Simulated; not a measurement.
# IO2H2, PBE: a self-consistent calculation at fixed positions

Program: an electronic-structure code (development build), plane waves with its own PAW datasets. The system is an isolated atom, molecule or cluster in a periodic box.

## Input

Lengths are in Å, energies in eV and positions fractional. Keys for the starting density, mixing and convergence are left out.

```yaml
crystal:
  lattice:
    - [11.963394, 0.0, 0.0]
    - [0.0, 11.872325, 0.0]
    - [0.0, 0.0, 11.453659]
  atoms:
    - { symbol: I, position: [0.456300435, 0.514119401, 0.395795303], spin: 1.0 }
    - { symbol: O, position: [0.387796566, 0.383822015, 0.416477294], spin: 0.0 }
    - { symbol: O, position: [0.568259727, 0.549768473, 0.544638982], spin: 0.0 }
    - { symbol: H, position: [0.571807782, 0.50520537, 0.604204697], spin: 0.0 }
    - { symbol: H, position: [0.612203434, 0.616177985, 0.540970936], spin: 0.0 }
kpoints:
  mp_grid: { grid: [1, 1, 1], shift: [0.0, 0.0, 0.0] }
magnetization:
  spin_polarized: true
scf:
  occupations: { method: fermi_dirac }
hamiltonian:
  pseudopotentials: { kind: paw }
  xc: pbe
basis:
  ecutwfc: 420
```

## Result

- Free energy: -8673.9879 eV per cell, -1734.7976 eV per atom (its zero depends on the PAW datasets)
- Energy extrapolated to zero smearing: -8673.9810 eV per cell
- Valence electrons: 31
- k-points at the start of the run: 1
- Spin: collinear
- Total spin moment of the cell: about 1.0 μB

Electrons near each atom are the smooth valence density's integral over a sphere (radii in Å: I 1.40, O 0.95, H 0.66). The spheres may overlap, only waves up to 11 Å⁻¹ are summed, and the values aren't ionic charges. The spin moments are the program's own, from other spheres that don't overlap.

| Atom | Electrons | Spin moment, μB |
|---|---|---|
| I 1 | 15.52 | 0.08 |
| O 2 | 5.66 | 0.27 |
| O 3 | 6.15 | 0.03 |
| H 4 | 1.34 | 0.00 |
| H 5 | 1.08 | 0.00 |

Long-wave Fourier components of the smooth valence density, as its integral over the cell times exp(-iG·r), in electrons:

| h k l | d, Å | Re | Im |
|---|---|---|---|
| 1 0 0 | 11.963 | -27.1 | -5.09 |
| 0 1 0 | 11.872 | -27.9 | -0.28 |
| 0 0 1 | 11.454 | -25.3 | -10.6 |
| 1 1 0 | 8.427 | 21.3 | 3.73 |
| 1 -1 0 | 8.427 | 27.8 | 4.41 |
| 1 0 1 | 8.273 | 16.6 | 13.1 |
| 1 0 -1 | 8.273 | 27.6 | -5.72 |
| 0 1 1 | 8.243 | 20.8 | 9.70 |
| 0 1 -1 | 8.243 | 24.6 | -9.40 |
| 1 1 1 | 6.788 | -11.0 | -10.3 |
| 1 1 -1 | 6.788 | -23.1 | 5.30 |
| 1 -1 1 | 6.788 | -19.4 | -12.5 |
| 1 -1 -1 | 6.788 | -26.3 | 6.05 |
| 2 0 0 | 5.982 | 17.5 | 7.72 |

This state isn't known to be the ground state.
